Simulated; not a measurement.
# Gd2Mo2C3, PBE: a self-consistent calculation at fixed positions

Program: an electronic-structure code (development build), plane waves with its own PAW datasets. The cell is strained, with displaced atoms. It was generated, and needn't be a real material.

## Input

Lengths are in Å, energies in eV and positions fractional. Keys for the starting density, mixing and convergence are left out.

```yaml
crystal:
  lattice:
    - [-0.001988, 3.44636, 0.002941]
    - [6.093171, -1.726694, -0.006463]
    - [2.32334, -0.005975, -5.429248]
  atoms:
    - { symbol: Gd, position: [0.371679, 0.762138, 0.821084] }
    - { symbol: Gd, position: [0.586898, 0.25301, 0.168036] }
    - { symbol: Mo, position: [0.150578, 0.386699, 0.618257] }
    - { symbol: Mo, position: [0.895123, 0.684217, 0.311413] }
    - { symbol: C, position: [0.228383, 0.476765, 0.266356] }
    - { symbol: C, position: [0.746832, 0.484305, 0.700185] }
    - { symbol: C, position: [0.005379, 0.964791, 0.045774] }
kpoints:
  mp_grid: { grid: [6, 3, 4], shift: [0.0, 0.5, 0.0] }
magnetization:
  spin_polarized: false
scf:
  occupations: { method: cold, width: 0.0394 }
  lower_state_search: "off"
hamiltonian:
  pseudopotentials: { kind: paw }
  xc: pbe
basis:
  ecutwfc: 420
```

## Result

- Free energy: -29312.9305 eV per cell, -4187.5615 eV per atom (its zero depends on the PAW datasets)
- Energy extrapolated to zero smearing: -29312.9339 eV per cell
- Valence electrons: 76
- k-points at the start of the run: 38
- Spin: not polarised

Electrons near each atom are the smooth valence density's integral over a sphere (radii in Å: Gd 1.40, Mo 1.40, C 1.06). The spheres may overlap, only waves up to 11 Å⁻¹ are summed, and the values aren't ionic charges.

| Atom | Electrons |
|---|---|
| Gd 1 | 15.92 |
| Gd 2 | 15.98 |
| Mo 3 | 13.54 |
| Mo 4 | 13.43 |
| C 5 | 4.05 |
| C 6 | 4.18 |
| C 7 | 3.81 |

Long-wave Fourier components of the smooth valence density, as its integral over the cell times exp(-iG·r), in electrons:

| h k l | d, Å | Re | Im |
|---|---|---|---|
| 0 1 0 | 5.599 | -16.2 | 2.94 |
| 0 0 1 | 5.427 | 2.98 | -3.59 |
| 0 1 1 | 5.006 | 1.56 | 0.35 |
| 0 1 -1 | 3.301 | 19.0 | 2.03 |
| 1 -1 0 | 3.294 | -9.33 | -3.03 |
| 1 0 0 | 3.293 | -2.88 | -4.09 |
| 0 2 1 | 3.020 | -18.4 | 2.95 |
| 1 -1 -1 | 2.976 | 16.4 | 0.35 |
| 1 0 1 | 2.970 | 4.46 | -0.74 |
| 0 1 2 | 2.938 | -19.0 | -1.42 |
| 0 2 0 | 2.800 | -17.0 | 5.72 |
| 0 0 2 | 2.714 | -17.3 | -4.88 |
| 1 0 -1 | 2.683 | -23.9 | 3.65 |
| 1 -1 1 | 2.680 | -23.9 | -8.51 |

This state isn't known to be the ground state.
